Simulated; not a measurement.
# Ta4Al4O16, r2SCAN: a self-consistent calculation at fixed positions

Program: an electronic-structure code (development build), plane waves with its own PAW datasets. The cell is strained, with displaced atoms. It was generated, and needn't be a real material.

## Input

Lengths are in Å, energies in eV and positions fractional. Keys for the starting density, mixing and convergence are left out.

```yaml
crystal:
  lattice:
    - [-0.000607, 7.740702, -0.00215]
    - [6.222242, -1.935663, 0.002679]
    - [2.012898, 0.001591, -6.292953]
  atoms:
    - { symbol: Ta, position: [0.039649, 0.212544, 0.774737] }
    - { symbol: Ta, position: [0.547958, 0.212983, 0.774782] }
    - { symbol: Ta, position: [0.453777, 0.786685, 0.235874] }
    - { symbol: Ta, position: [0.945668, 0.785861, 0.229464] }
    - { symbol: Al, position: [0.104993, 0.399929, 0.187325] }
    - { symbol: Al, position: [0.597321, 0.396744, 0.170219] }
    - { symbol: Al, position: [0.398736, 0.593409, 0.817405] }
    - { symbol: Al, position: [0.88972, 0.59188, 0.817478] }
    - { symbol: O, position: [0.055758, 0.280566, 0.473667] }
    - { symbol: O, position: [0.562291, 0.275711, 0.478358] }
    - { symbol: O, position: [0.428993, 0.70898, 0.52471] }
    - { symbol: O, position: [0.926101, 0.713856, 0.526716] }
    - { symbol: O, position: [0.128814, 0.519298, 0.864012] }
    - { symbol: O, position: [0.640635, 0.521444, 0.861788] }
    - { symbol: O, position: [0.363771, 0.476941, 0.133878] }
    - { symbol: O, position: [0.87317, 0.467651, 0.145885] }
    - { symbol: O, position: [0.024569, 0.105901, 0.138905] }
    - { symbol: O, position: [0.535009, 0.121229, 0.12431] }
    - { symbol: O, position: [0.471966, 0.883897, 0.863211] }
    - { symbol: O, position: [0.972108, 0.879464, 0.868474] }
    - { symbol: O, position: [0.319061, 0.28231, 0.794708] }
    - { symbol: O, position: [0.813385, 0.266117, 0.809347] }
    - { symbol: O, position: [0.188825, 0.728293, 0.182902] }
    - { symbol: O, position: [0.667374, 0.715017, 0.196397] }
kpoints:
  mp_grid: { grid: [3, 3, 3], shift: [0.0, 0.0, 0.5] }
magnetization:
  spin_polarized: false
scf:
  occupations: { method: fermi_dirac, width: 0.0554 }
  lower_state_search: "off"
hamiltonian:
  pseudopotentials: { kind: paw }
  xc: r2scan
basis:
  ecutwfc: 500
```

## Result

- Free energy: -51069.5025 eV per cell, -2127.8959 eV per atom (its zero depends on the PAW datasets)
- Energy extrapolated to zero smearing: -51069.5025 eV per cell
- Valence electrons: 160
- k-points at the start of the run: 14
- Spin: not polarised

Electrons near each atom are the smooth valence density's integral over a sphere (radii in Å: Ta 1.40, Al 1.40, O 0.95). The spheres may overlap, only waves up to 11 Å⁻¹ are summed, and the values aren't ionic charges.

| Atom | Electrons |
|---|---|
| Ta 1 | 11.60 |
| Ta 2 | 11.73 |
| Ta 3 | 11.84 |
| Ta 4 | 11.55 |
| Al 5 | 3.33 |
| Al 6 | 3.21 |
| Al 7 | 3.20 |
| Al 8 | 3.36 |
| O 9 | 5.78 |
| O 10 | 5.76 |
| O 11 | 5.83 |
| O 12 | 5.79 |
| O 13 | 5.81 |
| O 14 | 5.88 |
| O 15 | 5.84 |
| O 16 | 5.80 |
| O 17 | 5.82 |
| O 18 | 5.85 |
| O 19 | 5.80 |
| O 20 | 5.79 |
| O 21 | 5.84 |
| O 22 | 5.89 |
| O 23 | 5.81 |
| O 24 | 5.87 |

Long-wave Fourier components of the smooth valence density, as the integral over the cell of the density times exp(-iG·r), in electrons:

| h k l | d, Å | Re | Im |
|---|---|---|---|
| 1 0 0 | 7.358 | -0.35 | 1.55 |
| 0 0 1 | 6.294 | 24.0 | 0.28 |
| 0 1 0 | 5.927 | -10.3 | -0.62 |
| 1 -1 0 | 5.531 | -0.75 | 1.18 |
| 0 1 1 | 5.171 | 37.0 | -0.31 |
| 1 0 1 | 5.024 | -0.04 | -0.03 |
| 1 -1 -1 | 4.677 | -1.83 | 0.22 |
| 1 0 -1 | 4.573 | 0.54 | 0.10 |
| 1 1 0 | 4.043 | 1.32 | 0.04 |
| 1 1 1 | 3.892 | -0.44 | 0.79 |
| 0 1 -1 | 3.779 | -31.9 | -0.42 |
| 1 -1 1 | 3.776 | -0.06 | -0.74 |
| 2 -1 0 | 3.680 | 40.1 | 0.68 |
| 2 0 0 | 3.679 | 43.9 | 1.68 |

This state isn't known to be the ground state.
